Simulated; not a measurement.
# Ag2Cl2N2H6, a composed functional: a self-consistent calculation at fixed positions

Program: an electronic-structure code (development build), plane waves with its own PAW datasets. The cell is a known structure type with other elements put in, at an estimated volume. It was generated, and needn't be a real material.

## Input

Lengths are in Å, energies in eV and positions fractional. Keys for the starting density, mixing and convergence are left out.

```yaml
crystal:
  lattice:
    - [4.131696, 0.0, 0.0]
    - [0.0, 5.786996, 0.0]
    - [-0.875154, 0.0, 6.600279]
  atoms:
    - { symbol: Ag, position: [0.66743, 0.25, 0.03322] }
    - { symbol: Ag, position: [0.33257, 0.75, 0.96678] }
    - { symbol: Cl, position: [0.0431, 0.25, 0.76817] }
    - { symbol: Cl, position: [0.9569, 0.75, 0.23183] }
    - { symbol: "N", position: [0.4612, 0.25, 0.315] }
    - { symbol: "N", position: [0.5388, 0.75, 0.685] }
    - { symbol: H, position: [0.633923, 0.25, 0.436314] }
    - { symbol: H, position: [0.366077, 0.75, 0.563686] }
    - { symbol: H, position: [0.335108, 0.398626, 0.313801] }
    - { symbol: H, position: [0.664892, 0.898626, 0.686199] }
    - { symbol: H, position: [0.664892, 0.601374, 0.686199] }
    - { symbol: H, position: [0.335108, 0.101374, 0.313801] }
kpoints:
  mp_grid: { grid: [5, 3, 3], shift: [0.5, 0.5, 0.0] }
magnetization:
  spin_polarized: false
scf:
  occupations: { method: cold, width: 0.1692 }
  lower_state_search: "off"
hamiltonian:
  pseudopotentials: { kind: paw }
  xc: { exchange: { slater: 0.14, pbe: 0.86 }, correlation: lyp }
basis:
  ecutwfc: 420
```

## Result

- Free energy: -18132.7901 eV per cell, -1511.0658 eV per atom (its zero depends on the PAW datasets)
- Energy extrapolated to zero smearing: -18132.7901 eV per cell
- Valence electrons: 68
- k-points at the start of the run: 16
- Spin: not polarised

Electrons near each atom are the smooth valence density's integral over a sphere (radii in Å: Ag 1.40, Cl 1.28, N 1.02, H 0.66). The spheres may overlap, only waves up to 11 Å⁻¹ are summed, and the values aren't ionic charges.

| Atom | Electrons |
|---|---|
| Ag 1 | 17.99 |
| Ag 2 | 17.99 |
| Cl 3 | 6.18 |
| Cl 4 | 6.18 |
| N 5 | 5.52 |
| N 6 | 5.52 |
| H 7 | 0.98 |
| H 8 | 0.98 |
| H 9 | 0.97 |
| H 10 | 0.97 |
| H 11 | 0.97 |
| H 12 | 0.97 |

Long-wave Fourier components of the smooth valence density, as its integral over the cell times exp(-iG·r), in electrons:

| h k l | d, Å | Re | Im |
|---|---|---|---|
| 0 0 1 | 6.600 | 28.6 | 0.00 |
| 0 1 1 | 4.351 | -6.16 | 0.00 |
| 0 1 -1 | 4.351 | 6.16 | 0.00 |
| 1 0 0 | 4.096 | -15.8 | 0.00 |
| 1 0 -1 | 3.705 | -12.9 | 0.00 |
| 1 1 0 | 3.343 | 19.2 | 0.00 |
| 1 -1 0 | 3.343 | -19.2 | 0.00 |
| 0 0 2 | 3.300 | 11.0 | 0.00 |
| 1 0 1 | 3.292 | -4.29 | 0.00 |
| 1 1 -1 | 3.120 | 5.12 | 0.00 |
| 1 -1 -1 | 3.120 | -5.12 | 0.00 |
| 0 2 0 | 2.893 | -38.6 | 0.00 |
| 0 1 2 | 2.867 | -1.88 | 0.00 |
| 0 1 -2 | 2.867 | 1.88 | 0.00 |

This state isn't known to be the ground state.
